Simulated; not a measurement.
# Sr2ZnN2, a composed functional: a self-consistent calculation at fixed positions

Program: an electronic-structure code (development build), plane waves with its own PAW datasets. The cell is strained, with displaced atoms. It was generated, and needn't be a real material.

## Input

Lengths are in Å, energies in eV and positions fractional. Keys for the starting density, mixing and convergence are left out.

```yaml
crystal:
  lattice:
    - [-0.038459, 3.847937, 0.004579]
    - [3.844478, -0.038459, 0.007532]
    - [1.89038, 1.89706, -6.211436]
  atoms:
    - { symbol: Sr, position: [0.381888, 0.372161, 0.348704] }
    - { symbol: Sr, position: [0.666688, 0.665539, 0.673918] }
    - { symbol: Zn, position: [0.035305, 0.018455, 0.973269] }
    - { symbol: "N", position: [0.138514, 0.12812, 0.696371] }
    - { symbol: "N", position: [0.858727, 0.876028, 0.287656] }
kpoints:
  mp_grid: { grid: [5, 5, 3], shift: [0.0, 0.0, 0.0] }
magnetization:
  spin_polarized: false
scf:
  occupations: { method: fermi_dirac }
  lower_state_search: "off"
hamiltonian:
  pseudopotentials: { kind: paw }
  xc: { exchange: r2scan, correlation: pbe }
basis:
  ecutwfc: 500
```

## Result

- Free energy: -11206.9562 eV per cell, -2241.3912 eV per atom (its zero depends on the PAW datasets)
- Energy extrapolated to zero smearing: -11206.9561 eV per cell
- Valence electrons: 42
- k-points at the start of the run: 38
- Spin: not polarised

Electrons near each atom are the smooth valence density's integral over a sphere (radii in Å: Sr 1.40, Zn 1.40, N 1.02). The spheres may overlap, only waves up to 11 Å⁻¹ are summed, and the values aren't ionic charges.

| Atom | Electrons |
|---|---|
| Sr 1 | 8.28 |
| Sr 2 | 8.18 |
| Zn 3 | 12.03 |
| N 4 | 5.00 |
| N 5 | 4.77 |

Long-wave Fourier components of the smooth valence density, as the integral over the cell of the density times exp(-iG·r), in electrons:

| h k l | d, Å | Re | Im |
|---|---|---|---|
| 0 0 1 | 6.217 | -0.46 | 2.18 |
| 1 0 0 | 3.678 | 7.22 | -0.93 |
| 0 1 0 | 3.677 | 8.13 | -0.36 |
| 1 0 1 | 3.673 | 10.1 | 0.68 |
| 0 1 1 | 3.668 | 9.15 | 1.46 |
| 0 0 2 | 3.109 | -2.76 | 2.81 |
| 0 1 -1 | 2.824 | 10.5 | -2.33 |
| 1 0 -1 | 2.823 | 9.90 | -3.54 |
| 1 0 2 | 2.816 | 9.83 | -2.21 |
| 0 1 2 | 2.813 | 9.64 | -0.98 |
| 1 -1 0 | 2.747 | 22.8 | -0.99 |
| 1 1 1 | 2.692 | 21.3 | -3.61 |
| 1 -1 1 | 2.514 | 2.32 | 0.86 |
| 1 -1 -1 | 2.512 | 1.38 | -2.16 |

This state isn't known to be the ground state.
